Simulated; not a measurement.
# C4N8Hg4, a composed functional: a self-consistent calculation at fixed positions

Program: an electronic-structure code (development build), plane waves with its own PAW datasets. The cell is strained, with displaced atoms. It was generated, and needn't be a real material.

## Input

Lengths are in Å, energies in eV and positions fractional. Keys for the starting density, mixing and convergence are left out.

```yaml
crystal:
  lattice:
    - [6.950204, 0.011494, 0.016447]
    - [0.011708, 7.08471, -0.001236]
    - [-2.207161, -0.004574, 5.206504]
  atoms:
    - { symbol: C, position: [0.239935, 0.129556, 0.429693] }
    - { symbol: C, position: [0.264115, 0.626297, 0.571025] }
    - { symbol: C, position: [0.773129, 0.86207, 0.58715] }
    - { symbol: C, position: [0.742669, 0.363824, 0.438414] }
    - { symbol: "N", position: [0.201845, 0.140812, 0.169661] }
    - { symbol: "N", position: [0.257792, 0.614947, 0.800803] }
    - { symbol: "N", position: [0.802937, 0.859567, 0.835296] }
    - { symbol: "N", position: [0.725737, 0.367131, 0.203703] }
    - { symbol: "N", position: [0.29469, 0.116119, 0.684149] }
    - { symbol: "N", position: [0.198238, 0.63515, 0.341074] }
    - { symbol: "N", position: [0.713733, 0.87202, 0.371945] }
    - { symbol: "N", position: [0.782131, 0.391245, 0.667184] }
    - { symbol: Hg, position: [0.757309, 0.148054, 0.980279] }
    - { symbol: Hg, position: [0.743353, 0.627752, 0.031231] }
    - { symbol: Hg, position: [0.24366, 0.851359, 0.008215] }
    - { symbol: Hg, position: [0.268311, 0.346069, 0.017552] }
kpoints:
  mp_grid: { grid: [3, 3, 4], shift: [0.0, 0.0, 0.0] }
magnetization:
  spin_polarized: false
scf:
  occupations: { method: fermi_dirac }
  lower_state_search: "off"
hamiltonian:
  pseudopotentials: { kind: paw }
  xc: { exchange: r2scan, correlation: pbesol }
basis:
  ecutwfc: 500
```

## Result

- Free energy: -59455.0433 eV per cell, -3715.9402 eV per atom (its zero depends on the PAW datasets)
- Energy extrapolated to zero smearing: -59455.0432 eV per cell
- Valence electrons: 136
- k-points at the start of the run: 19
- Spin: not polarised

Electrons near each atom are the smooth valence density's integral over a sphere (radii in Å: C 1.06, N 1.02, Hg 1.40). The spheres may overlap, only waves up to 11 Å⁻¹ are summed, and the values aren't ionic charges.

| Atom | Electrons |
|---|---|
| C 1 | 4.36 |
| C 2 | 5.02 |
| C 3 | 5.28 |
| C 4 | 5.02 |
| N 5 | 5.26 |
| N 6 | 5.22 |
| N 7 | 5.17 |
| N 8 | 5.34 |
| N 9 | 4.96 |
| N 10 | 5.28 |
| N 11 | 5.46 |
| N 12 | 5.22 |
| Hg 13 | 18.52 |
| Hg 14 | 18.55 |
| Hg 15 | 18.50 |
| Hg 16 | 18.82 |

Long-wave Fourier components of the smooth valence density, as the integral over the cell of the density times exp(-iG·r), in electrons:

| h k l | d, Å | Re | Im |
|---|---|---|---|
| 0 1 0 | 7.085 | -2.06 | -1.35 |
| 1 0 0 | 6.405 | 1.07 | 0.24 |
| 0 0 1 | 5.212 | 52.6 | -2.51 |
| 1 0 -1 | 5.134 | 0.86 | -1.54 |
| 1 1 0 | 4.758 | 2.86 | -0.29 |
| 1 -1 0 | 4.745 | 1.46 | -4.51 |
| 0 1 -1 | 4.199 | 2.13 | -6.35 |
| 0 1 1 | 4.197 | -2.12 | 0.87 |
| 1 1 -1 | 4.163 | 11.4 | -4.21 |
| 1 -1 -1 | 4.152 | 9.31 | 0.83 |
| 0 2 0 | 3.542 | -15.3 | -0.87 |
| 1 0 1 | 3.441 | -1.01 | -0.98 |
| 2 0 -1 | 3.375 | -31.1 | 0.48 |
| 2 0 0 | 3.203 | -85.9 | 1.56 |

This state isn't known to be the ground state.
